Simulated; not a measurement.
# Mn2F2N8As, PBEsol: a self-consistent calculation at fixed positions

Program: an electronic-structure code (development build), plane waves with its own PAW datasets. The cell is a crystal's, with a point defect. It was generated, and needn't be a real material.

## Input

Lengths are in Å, energies in eV and positions fractional. Keys for the starting density, mixing and convergence are left out.

```yaml
crystal:
  lattice:
    - [4.905248, 0.00175, -0.002375]
    - [0.002088, 5.864721, 0.001769]
    - [-0.103475, 0.001498, 5.079469]
  atoms:
    - { symbol: Mn, position: [0.49937, 0.684828, 0.237852] }
    - { symbol: Mn, position: [0.503507, 0.313749, 0.750755] }
    - { symbol: F, position: [0.991945, 0.181302, 0.247879] }
    - { symbol: F, position: [0.006816, 0.821476, 0.753626] }
    - { symbol: "N", position: [0.204729, 0.102235, 0.942124] }
    - { symbol: "N", position: [0.800657, 0.116459, 0.553986] }
    - { symbol: "N", position: [0.785222, 0.904204, 0.056884] }
    - { symbol: "N", position: [0.209403, 0.882618, 0.446728] }
    - { symbol: "N", position: [0.248264, 0.380699, 0.396597] }
    - { symbol: "N", position: [0.75437, 0.374934, 0.103609] }
    - { symbol: "N", position: [0.741594, 0.6178, 0.610814] }
    - { symbol: "N", position: [0.256927, 0.617766, 0.899822] }
    - { symbol: As, position: [0.570196, 0.108898, 0.251817] }
kpoints:
  mp_grid: { grid: [4, 3, 4], shift: [0.5, 0.5, 0.0] }
magnetization:
  spin_polarized: false
scf:
  occupations: { method: fermi_dirac }
  lower_state_search: "off"
hamiltonian:
  pseudopotentials: { kind: paw }
  xc: pbesol
basis:
  ecutwfc: 420
```

## Result

- Free energy: -17143.9412 eV per cell, -1318.7647 eV per atom (its zero depends on the PAW datasets)
- Energy extrapolated to zero smearing: -17143.7329 eV per cell
- Valence electrons: 99
- k-points at the start of the run: 24
- Spin: not polarised

Electrons near each atom are the smooth valence density's integral over a sphere (radii in Å: Mn 1.40, F 0.96, N 1.02, As 1.40). The spheres may overlap, only waves up to 11 Å⁻¹ are summed, and the values aren't ionic charges.

| Atom | Electrons |
|---|---|
| Mn 1 | 14.46 |
| Mn 2 | 14.40 |
| F 3 | 6.61 |
| F 4 | 6.49 |
| N 5 | 4.28 |
| N 6 | 4.53 |
| N 7 | 4.52 |
| N 8 | 4.25 |
| N 9 | 4.33 |
| N 10 | 4.54 |
| N 11 | 4.23 |
| N 12 | 4.27 |
| As 13 | 14.91 |

Long-wave Fourier components of the smooth valence density, as its integral over the cell times exp(-iG·r), in electrons:

| h k l | d, Å | Re | Im |
|---|---|---|---|
| 0 1 0 | 5.865 | 5.98 | -8.66 |
| 0 0 1 | 5.079 | 1.25 | -12.4 |
| 1 0 0 | 4.904 | -19.9 | 5.66 |
| 0 1 1 | 3.841 | 0.74 | -7.86 |
| 0 1 -1 | 3.838 | -0.68 | 9.56 |
| 1 1 0 | 3.764 | 13.9 | 9.62 |
| 1 -1 0 | 3.761 | 4.93 | -1.83 |
| 1 0 -1 | 3.565 | -5.64 | -9.54 |
| 1 0 1 | 3.492 | 4.06 | 9.82 |
| 1 1 -1 | 3.047 | 17.8 | -5.15 |
| 1 -1 -1 | 3.046 | -25.2 | -9.30 |
| 1 1 1 | 3.002 | -17.7 | 3.91 |
| 1 -1 1 | 2.999 | 26.4 | 10.8 |
| 0 2 0 | 2.932 | -15.0 | -9.48 |

This state isn't known to be the ground state.
